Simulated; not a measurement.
# VBi, PBE: a self-consistent calculation at fixed positions

Program: an electronic-structure code (development build), plane waves with its own PAW datasets. The cell is a known structure type with other elements put in, at an estimated volume. It was generated, and needn't be a real material.

## Input

Lengths are in Å, energies in eV and positions fractional. Keys for the starting density, mixing and convergence are left out.

```yaml
crystal:
  lattice:
    - [3.536654, 0.0, 0.0]
    - [0.0, 3.536654, 0.0]
    - [0.0, 0.0, 3.536654]
  atoms:
    - { symbol: V, position: [0.5, 0.5, 0.5] }
    - { symbol: Bi, position: [0.0, 0.0, 0.0] }
kpoints:
  mp_grid: { grid: [5, 5, 5], shift: [0.0, 0.0, 0.0] }
magnetization:
  spin_polarized: false
scf:
  occupations: { method: cold, width: 0.2788 }
  lower_state_search: "off"
hamiltonian:
  pseudopotentials: { kind: paw }
  xc: pbe
basis:
  ecutwfc: 420
```

## Result

- Free energy: -15307.7521 eV per cell, -7653.8761 eV per atom (its zero depends on the PAW datasets)
- Energy extrapolated to zero smearing: -15307.7627 eV per cell
- Valence electrons: 28
- k-points at the start of the run: 10
- Spin: not polarised

Electrons near each atom are the smooth valence density's integral over a sphere (radii in Å: V 1.40, Bi 1.40). The spheres may overlap, only waves up to 11 Å⁻¹ are summed, and the values aren't ionic charges.

| Atom | Electrons |
|---|---|
| V 1 | 11.80 |
| Bi 2 | 12.92 |

Long-wave Fourier components of the smooth valence density, as its integral over the cell times exp(-iG·r), in electrons:

| h k l | d, Å | Re | Im |
|---|---|---|---|
| 0 1 1 | 2.501 | 13.4 | 0.00 |
| 0 1 -1 | 2.501 | 13.4 | 0.00 |
| 1 0 1 | 2.501 | 13.4 | 0.00 |
| 1 0 -1 | 2.501 | 13.4 | 0.00 |
| 1 1 0 | 2.501 | 13.4 | 0.00 |
| 1 -1 0 | 2.501 | 13.4 | 0.00 |
| 1 1 1 | 2.042 | -1.30 | 0.00 |
| 1 1 -1 | 2.042 | -1.30 | 0.00 |
| 1 -1 1 | 2.042 | -1.30 | 0.00 |
| 1 -1 -1 | 2.042 | -1.30 | 0.00 |
| 0 0 2 | 1.768 | 8.34 | 0.00 |
| 0 2 0 | 1.768 | 8.34 | 0.00 |
| 2 0 0 | 1.768 | 8.34 | 0.00 |
| 0 1 2 | 1.582 | -1.64 | 0.00 |

This state isn't known to be the ground state.
